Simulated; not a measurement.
# Ba2O9Ti5, PBE +U: a self-consistent calculation at fixed positions

Program: an electronic-structure code (development build), plane waves with its own PAW datasets. The cell is a known structure type with other elements put in, at an estimated volume. It was generated, and needn't be a real material.

## Input

Lengths are in Å, energies in eV and positions fractional. Keys for the starting density, mixing and convergence are left out.

```yaml
crystal:
  lattice:
    - [4.09435512, 0.0, 0.0]
    - [0.0, 4.09435512, 0.0]
    - [0.0, 0.0, 12.00133879]
  atoms:
    - { symbol: Ba, position: [0.0, 0.0, 0.1681] }
    - { symbol: Ba, position: [0.0, 0.0, 0.8319] }
    - { symbol: O, position: [0.5, 0.5, 0.1622] }
    - { symbol: O, position: [0.5, 0.5, 0.8378] }
    - { symbol: O, position: [0.0, 0.0, 0.5] }
    - { symbol: Ti, position: [0.0, 0.5, 0.5], spin: 1.0 }
    - { symbol: Ti, position: [0.5, 0.0, 0.5], spin: -1.0 }
    - { symbol: O, position: [0.5, 0.0, 0.0] }
    - { symbol: O, position: [0.0, 0.5, 0.0] }
    - { symbol: Ti, position: [0.5, 0.5, 0.0], spin: 1.0 }
    - { symbol: O, position: [0.5, 0.0, 0.3353] }
    - { symbol: O, position: [0.0, 0.5, 0.3353] }
    - { symbol: O, position: [0.5, 0.0, 0.6647] }
    - { symbol: O, position: [0.0, 0.5, 0.6647] }
    - { symbol: Ti, position: [0.5, 0.5, 0.3375], spin: -1.0 }
    - { symbol: Ti, position: [0.5, 0.5, 0.6625], spin: 1.0 }
kpoints:
  mp_grid: { grid: [5, 5, 2], shift: [0.0, 0.0, 0.5] }
magnetization:
  spin_polarized: true
scf:
  occupations: { method: fermi_dirac }
hamiltonian:
  pseudopotentials: { kind: paw }
  xc: pbe
  hubbard:
    projectors: all-electron-ortho-atomic
    sites: [{ species: Ti, l: d, u_eff: 5.71 }]
basis:
  ecutwfc: 420
```

## Result

- Free energy: -29503.9816 eV per cell, -1843.9989 eV per atom (its zero depends on the PAW datasets)
- Energy extrapolated to zero smearing: -29503.9813 eV per cell
- Valence electrons: 134
- k-points at the start of the run: 9
- Spin: collinear
- Total spin moment of the cell: about 0.0 μB

Electrons near each atom are the smooth valence density's integral over a sphere (radii in Å: Ba 1.40, O 0.95, Ti 1.40). The spheres may overlap, only waves up to 11 Å⁻¹ are summed, and the values aren't ionic charges. The spin moments are the program's own, from other spheres that don't overlap.

| Atom | Electrons | Spin moment, μB |
|---|---|---|
| Ba 1 | 7.42 | 0.00 |
| Ba 2 | 7.42 | 0.00 |
| O 3 | 5.71 | 0.01 |
| O 4 | 5.71 | -0.01 |
| O 5 | 5.83 | 0.00 |
| Ti 6 | 11.56 | 0.66 |
| Ti 7 | 11.56 | -0.66 |
| O 8 | 5.70 | 0.00 |
| O 9 | 5.70 | 0.00 |
| Ti 10 | 11.47 | 0.00 |
| O 11 | 5.79 | 0.03 |
| O 12 | 5.79 | 0.00 |
| O 13 | 5.79 | 0.00 |
| O 14 | 5.79 | -0.03 |
| Ti 15 | 11.29 | -0.66 |
| Ti 16 | 11.29 | 0.66 |

Long-wave Fourier components of the smooth valence density, as its integral over the cell times exp(-iG·r), in electrons:

| h k l | d, Å | Re | Im |
|---|---|---|---|
| 0 0 1 | 12.001 | -14.3 | 0.00 |
| 0 0 2 | 6.001 | 14.9 | 0.00 |
| 0 1 0 | 4.094 | -20.6 | 0.00 |
| 1 0 0 | 4.094 | -20.6 | 0.00 |
| 0 0 3 | 4.000 | 13.2 | 0.00 |
| 0 1 1 | 3.875 | -5.00 | -0.09 |
| 0 1 -1 | 3.875 | -5.00 | 0.09 |
| 1 0 1 | 3.875 | -5.00 | 0.09 |
| 1 0 -1 | 3.875 | -5.00 | -0.09 |
| 0 1 2 | 3.382 | 4.16 | 0.08 |
| 0 1 -2 | 3.382 | 4.16 | -0.08 |
| 1 0 2 | 3.382 | 4.16 | -0.08 |
| 1 0 -2 | 3.382 | 4.16 | 0.08 |
| 0 0 4 | 3.000 | 8.41 | 0.00 |

This state isn't known to be the ground state.
